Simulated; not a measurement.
# Sc3OsC4, a composed functional: a self-consistent calculation at fixed positions

Program: an electronic-structure code (development build), plane waves with its own PAW datasets. The cell is a known structure type with other elements put in, then strained and with its atoms displaced. It was generated, and needn't be a real material.

## Input

Lengths are in Å, energies in eV and positions fractional. Keys for the starting density, mixing and convergence are left out.

```yaml
crystal:
  lattice:
    - [-0.114394, 4.155183, 0.0984]
    - [3.557029, -0.088558, -0.066229]
    - [1.838602, 1.898412, -5.914602]
  atoms:
    - { symbol: Sc, position: [0.019097, 0.507043, 0.987344] }
    - { symbol: Sc, position: [0.694066, 0.684649, 0.625678] }
    - { symbol: Sc, position: [0.305734, 0.313669, 0.384575] }
    - { symbol: Os, position: [0.486944, 0.991547, 0.002488] }
    - { symbol: C, position: [0.030938, 0.876398, 0.248854] }
    - { symbol: C, position: [0.701448, 0.861636, 0.250867] }
    - { symbol: C, position: [0.950649, 0.127125, 0.753675] }
    - { symbol: C, position: [0.286313, 0.11332, 0.760367] }
kpoints:
  mp_grid: { grid: [5, 5, 3], shift: [0.5, 0.0, 0.5] }
magnetization:
  spin_polarized: false
scf:
  occupations: { method: cold, width: 0.0118 }
  lower_state_search: "off"
hamiltonian:
  pseudopotentials: { kind: paw }
  xc: { exchange: { slater: 0.82, b88: 0.18 }, correlation: pbe }
basis:
  ecutwfc: 420
```

## Result

- Free energy: -18307.1205 eV per cell, -2288.3901 eV per atom (its zero depends on the PAW datasets)
- Energy extrapolated to zero smearing: -18307.1204 eV per cell
- Valence electrons: 65
- k-points at the start of the run: 38
- Spin: not polarised

Electrons near each atom are the smooth valence density's integral over a sphere (radii in Å: Sc 1.40, Os 1.40, C 1.06). The spheres may overlap, only waves up to 11 Å⁻¹ are summed, and the values aren't ionic charges.

| Atom | Electrons |
|---|---|
| Sc 1 | 10.23 |
| Sc 2 | 10.03 |
| Sc 3 | 9.99 |
| Os 4 | 15.78 |
| C 5 | 4.31 |
| C 6 | 4.36 |
| C 7 | 4.26 |
| C 8 | 4.39 |

Long-wave Fourier components of the smooth valence density, as its integral over the cell times exp(-iG·r), in electrons:

| h k l | d, Å | Re | Im |
|---|---|---|---|
| 0 0 1 | 5.923 | 9.74 | 0.97 |
| 1 0 0 | 3.971 | -4.97 | -1.62 |
| 1 0 1 | 3.861 | -5.57 | -0.93 |
| 0 1 1 | 3.437 | 6.04 | 0.37 |
| 0 1 0 | 3.368 | 4.94 | 1.08 |
| 0 0 2 | 2.961 | 6.86 | 1.07 |
| 1 0 -1 | 2.926 | 5.32 | -2.02 |
| 1 0 2 | 2.798 | 5.79 | -1.14 |
| 1 -1 0 | 2.768 | 1.98 | 0.21 |
| 0 1 2 | 2.690 | 6.82 | -1.04 |
| 1 1 1 | 2.632 | 1.90 | -0.53 |
| 0 1 -1 | 2.594 | 6.69 | 1.28 |
| 1 -1 -1 | 2.566 | -21.3 | 0.57 |
| 1 -1 1 | 2.454 | -19.4 | -0.32 |

This state isn't known to be the ground state.
